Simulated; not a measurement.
# B2Na2As4Rb4, r2SCAN: a self-consistent calculation at fixed positions

Program: an electronic-structure code (development build), plane waves with its own PAW datasets. The cell is a known structure type with other elements put in, then strained and with its atoms displaced. It was generated, and needn't be a real material.

## Input

Lengths are in Å, energies in eV and positions fractional. Keys for the starting density, mixing and convergence are left out.

```yaml
crystal:
  lattice:
    - [-0.064152, 5.352725, 0.021783]
    - [6.544931, -2.756896, -0.022771]
    - [-0.078587, 2.632024, -10.763867]
  atoms:
    - { symbol: B, position: [0.502666, 0.991953, 0.000822] }
    - { symbol: Na, position: [0.302289, 0.445557, 0.864862] }
    - { symbol: Na, position: [0.700082, 0.544931, 0.139169] }
    - { symbol: As, position: [0.461662, 0.296194, 0.377597] }
    - { symbol: As, position: [0.541741, 0.700108, 0.632133] }
    - { symbol: Rb, position: [0.033847, 0.855156, 0.83058] }
    - { symbol: Rb, position: [0.974725, 0.150851, 0.179256] }
    - { symbol: B, position: [0.484983, 0.516239, 0.507355] }
    - { symbol: As, position: [0.329418, 0.75153, 0.092088] }
    - { symbol: As, position: [0.677265, 0.252528, 0.909526] }
    - { symbol: Rb, position: [0.163035, 0.771453, 0.420868] }
    - { symbol: Rb, position: [0.841291, 0.245903, 0.58241] }
kpoints:
  mp_grid: { grid: [4, 3, 2], shift: [0.0, 0.0, 0.5] }
magnetization:
  spin_polarized: false
scf:
  occupations: { method: gaussian, width: 0.118 }
  lower_state_search: "off"
hamiltonian:
  pseudopotentials: { kind: paw }
  xc: r2scan
basis:
  ecutwfc: 500
```

## Result

- Free energy: -35866.0642 eV per cell, -2988.8387 eV per atom (its zero depends on the PAW datasets)
- Energy extrapolated to zero smearing: -35866.0642 eV per cell
- Valence electrons: 120
- k-points at the start of the run: 12
- Spin: not polarised

Electrons near each atom are the smooth valence density's integral over a sphere (radii in Å: B 1.15, Na 1.40, As 1.40, Rb 1.40). The spheres may overlap, only waves up to 11 Å⁻¹ are summed, and the values aren't ionic charges.

| Atom | Electrons |
|---|---|
| B 1 | 2.82 |
| Na 2 | 8.24 |
| Na 3 | 8.24 |
| As 4 | 14.16 |
| As 5 | 14.38 |
| Rb 6 | 7.46 |
| Rb 7 | 7.46 |
| B 8 | 2.88 |
| As 9 | 14.31 |
| As 10 | 14.20 |
| Rb 11 | 7.47 |
| Rb 12 | 7.47 |

Long-wave Fourier components of the smooth valence density, as its integral over the cell times exp(-iG·r), in electrons:

| h k l | d, Å | Re | Im |
|---|---|---|---|
| 0 0 1 | 10.775 | 8.49 | 0.37 |
| 0 1 0 | 6.511 | -14.0 | -0.50 |
| 0 1 -1 | 5.579 | 6.46 | 1.02 |
| 0 1 1 | 5.566 | -0.12 | -0.38 |
| 0 0 2 | 5.387 | 11.8 | 0.13 |
| 1 -1 0 | 4.871 | -4.87 | -0.36 |
| 1 -1 1 | 4.857 | -27.7 | 1.13 |
| 1 0 0 | 4.794 | -26.7 | -0.05 |
| 1 0 1 | 4.777 | -4.98 | -0.14 |
| 0 1 -2 | 4.156 | -33.7 | -1.78 |
| 0 1 2 | 4.145 | 31.4 | 0.44 |
| 1 -1 -1 | 4.112 | -2.55 | -0.12 |
| 1 -1 2 | 4.087 | 14.7 | -0.90 |
| 1 0 -1 | 4.069 | 11.8 | 0.62 |

This state isn't known to be the ground state.
